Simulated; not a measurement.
# PdLi2O2, PBE: a self-consistent calculation at fixed positions

Program: an electronic-structure code (development build), plane waves with its own PAW datasets. The cell is a known structure type with other elements put in, then strained and with its atoms displaced. It was generated, and needn't be a real material.

## Input

Lengths are in Å, energies in eV and positions fractional. Keys for the starting density, mixing and convergence are left out.

```yaml
crystal:
  lattice:
    - [-0.09191, 2.863338, -0.043169]
    - [3.750063, -0.123793, 0.073698]
    - [1.740218, 1.439877, -4.537608]
  atoms:
    - { symbol: Pd, position: [0.988635, 0.496461, 0.005072] }
    - { symbol: Li, position: [0.302982, 0.800982, 0.401183] }
    - { symbol: Li, position: [0.708846, 0.204657, 0.580679] }
    - { symbol: O, position: [0.349741, 0.368861, 0.281631] }
    - { symbol: O, position: [0.646691, 0.659749, 0.707906] }
kpoints:
  mp_grid: { grid: [7, 5, 4], shift: [0.0, 0.0, 0.0] }
magnetization:
  spin_polarized: false
scf:
  occupations: { method: fermi_dirac, width: 0.0739 }
  lower_state_search: "off"
hamiltonian:
  pseudopotentials: { kind: paw }
  xc: pbe
basis:
  ecutwfc: 420
```

## Result

- Free energy: -8518.3906 eV per cell, -1703.6781 eV per atom (its zero depends on the PAW datasets)
- Energy extrapolated to zero smearing: -8518.3906 eV per cell
- Valence electrons: 36
- k-points at the start of the run: 71
- Spin: not polarised

Electrons near each atom are the smooth valence density's integral over a sphere (radii in Å: Pd 1.40, Li 1.40, O 0.95). The spheres may overlap, only waves up to 11 Å⁻¹ are summed, and the values aren't ionic charges.

| Atom | Electrons |
|---|---|
| Pd 1 | 18.11 |
| Li 2 | 3.76 |
| Li 3 | 3.79 |
| O 4 | 5.83 |
| O 5 | 5.77 |

Long-wave Fourier components of the smooth valence density, as the integral over the cell of the density times exp(-iG·r), in electrons:

| h k l | d, Å | Re | Im |
|---|---|---|---|
| 0 0 1 | 4.549 | 8.25 | -0.76 |
| 0 1 0 | 3.508 | -17.5 | 0.24 |
| 0 1 1 | 3.416 | -17.6 | 0.50 |
| 1 0 1 | 2.749 | 4.43 | 0.17 |
| 1 0 0 | 2.704 | 4.69 | 0.75 |
| 0 1 -1 | 2.401 | -5.03 | -1.18 |
| 1 -1 0 | 2.345 | -5.13 | 0.37 |
| 0 1 2 | 2.314 | -4.79 | -0.02 |
| 0 0 2 | 2.274 | 4.03 | -0.83 |
| 1 1 1 | 2.204 | -4.82 | -0.85 |
| 1 -1 1 | 2.126 | -6.94 | -0.24 |
| 1 0 2 | 2.110 | 16.3 | 0.68 |
| 1 0 -1 | 2.051 | 15.9 | 0.47 |
| 1 -1 -1 | 2.046 | -6.70 | -0.93 |

This state isn't known to be the ground state.
